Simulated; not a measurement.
# Pt3S4Rb2, r2SCAN: a self-consistent calculation at fixed positions

Program: an electronic-structure code (development build), plane waves with its own PAW datasets. The cell is a crystal's, with a point defect. It was generated, and needn't be a real material.

## Input

Lengths are in Å, energies in eV and positions fractional. Keys for the starting density, mixing and convergence are left out.

```yaml
crystal:
  lattice:
    - [-5.532706, -0.045896, 3.288917]
    - [5.41695, 0.052664, 3.092186]
    - [0.003835, 6.967281, 3.197753]
  atoms:
    - { symbol: Pt, position: [0.042254, 0.034469, 0.965112] }
    - { symbol: S, position: [0.726427, 0.077495, 0.261502] }
    - { symbol: S, position: [0.293802, 0.998845, 0.775642] }
    - { symbol: S, position: [0.890648, 0.261083, 0.78635] }
    - { symbol: Pt, position: [0.06276, 0.707362, 0.248573] }
    - { symbol: S, position: [0.00836, 0.455093, 0.026154] }
    - { symbol: Pt, position: [0.515566, 0.988942, 0.020783] }
    - { symbol: Rb, position: [0.634066, 0.665742, 0.671543] }
    - { symbol: Rb, position: [0.355314, 0.349695, 0.315237] }
kpoints:
  mp_grid: { grid: [4, 4, 3], shift: [0.0, 0.5, 0.0] }
magnetization:
  spin_polarized: false
scf:
  occupations: { method: fermi_dirac }
  lower_state_search: "off"
hamiltonian:
  pseudopotentials: { kind: paw }
  xc: r2scan
basis:
  ecutwfc: 500
```

## Result

- Free energy: -47790.9815 eV per cell, -5310.1091 eV per atom (its zero depends on the PAW datasets)
- Energy extrapolated to zero smearing: -47790.9715 eV per cell
- Valence electrons: 96
- k-points at the start of the run: 24
- Spin: not polarised

Electrons near each atom are the smooth valence density's integral over a sphere (radii in Å: Pt 1.40, S 1.32, Rb 1.40). The spheres may overlap, only waves up to 11 Å⁻¹ are summed, and the values aren't ionic charges.

| Atom | Electrons |
|---|---|
| Pt 1 | 17.17 |
| S 2 | 5.32 |
| S 3 | 5.58 |
| S 4 | 5.49 |
| Pt 5 | 16.96 |
| S 6 | 5.28 |
| Pt 7 | 17.14 |
| Rb 8 | 7.45 |
| Rb 9 | 7.45 |

Long-wave Fourier components of the smooth valence density, as the integral over the cell of the density times exp(-iG·r), in electrons:

| h k l | d, Å | Re | Im |
|---|---|---|---|
| 0 0 1 | 6.963 | 32.4 | -11.0 |
| 1 -1 0 | 5.471 | -7.58 | -5.13 |
| 1 0 0 | 5.207 | 11.1 | -5.88 |
| 1 0 1 | 5.183 | 0.31 | -10.2 |
| 0 1 1 | 5.075 | 35.7 | 2.15 |
| 0 1 0 | 5.037 | 22.2 | 4.86 |
| 1 -1 -1 | 4.340 | -2.04 | -10.2 |
| 1 -1 1 | 4.265 | -16.6 | 14.3 |
| 1 0 -1 | 3.586 | 12.6 | 3.11 |
| 1 0 2 | 3.562 | 0.49 | 9.82 |
| 0 1 2 | 3.547 | 30.3 | -5.19 |
| 0 1 -1 | 3.508 | 16.5 | -8.70 |
| 0 0 2 | 3.482 | -1.72 | 3.13 |
| 1 1 1 | 3.189 | 24.9 | -3.68 |

This state isn't known to be the ground state.
